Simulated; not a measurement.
# InLuAu2, revPBE: a self-consistent calculation at fixed positions

Program: an electronic-structure code (development build), plane waves with its own PAW datasets. The cell is a known structure type with other elements put in, then strained and with its atoms displaced. It was generated, and needn't be a real material.

## Input

Lengths are in Å, energies in eV and positions fractional. Keys for the starting density, mixing and convergence are left out.

```yaml
crystal:
  lattice:
    - [0.160291, 3.312893, 3.556443]
    - [3.517319, 0.049955, 3.666779]
    - [3.486104, 3.392013, 0.08117]
  atoms:
    - { symbol: In, position: [0.010621, 0.99419, 0.027746] }
    - { symbol: Lu, position: [0.533039, 0.481013, 0.50534] }
    - { symbol: Au, position: [0.211626, 0.26177, 0.239661] }
    - { symbol: Au, position: [0.757462, 0.727237, 0.762183] }
kpoints:
  mp_grid: { grid: [5, 5, 5], shift: [0.5, 0.5, 0.0] }
magnetization:
  spin_polarized: false
scf:
  occupations: { method: fermi_dirac }
  lower_state_search: "off"
hamiltonian:
  pseudopotentials: { kind: paw }
  xc: revpbe
basis:
  ecutwfc: 420
```

## Result

- Free energy: -46665.9934 eV per cell, -11666.4983 eV per atom (its zero depends on the PAW datasets)
- Energy extrapolated to zero smearing: -46665.9661 eV per cell
- Valence electrons: 76
- k-points at the start of the run: 63
- Spin: not polarised

Electrons near each atom are the smooth valence density's integral over a sphere (radii in Å: In 1.40, Lu 1.40, Au 1.40). The spheres may overlap, only waves up to 11 Å⁻¹ are summed, and the values aren't ionic charges.

| Atom | Electrons |
|---|---|
| In 1 | 11.50 |
| Lu 2 | 22.95 |
| Au 3 | 17.96 |
| Au 4 | 17.92 |

Long-wave Fourier components of the smooth valence density, as its integral over the cell times exp(-iG·r), in electrons:

| h k l | d, Å | Re | Im |
|---|---|---|---|
| 1 1 1 | 4.077 | -13.6 | 0.13 |
| 0 1 0 | 3.994 | -13.4 | -2.11 |
| 0 0 1 | 3.958 | -8.52 | -0.95 |
| 1 0 0 | 3.833 | -5.89 | 3.81 |
| 1 1 0 | 3.567 | 0.83 | -5.47 |
| 0 1 1 | 3.416 | 0.65 | -0.31 |
| 1 0 1 | 3.325 | 0.76 | -8.60 |
| 1 2 1 | 2.538 | 41.2 | 2.05 |
| 0 1 -1 | 2.445 | 39.3 | 4.30 |
| 1 1 2 | 2.430 | 38.6 | -2.34 |
| 2 1 1 | 2.420 | 37.4 | -2.40 |
| 1 0 -1 | 2.402 | 38.7 | 0.01 |
| 1 -1 0 | 2.338 | 36.6 | -4.13 |
| 2 2 1 | 2.163 | -5.94 | 2.18 |

This state isn't known to be the ground state.
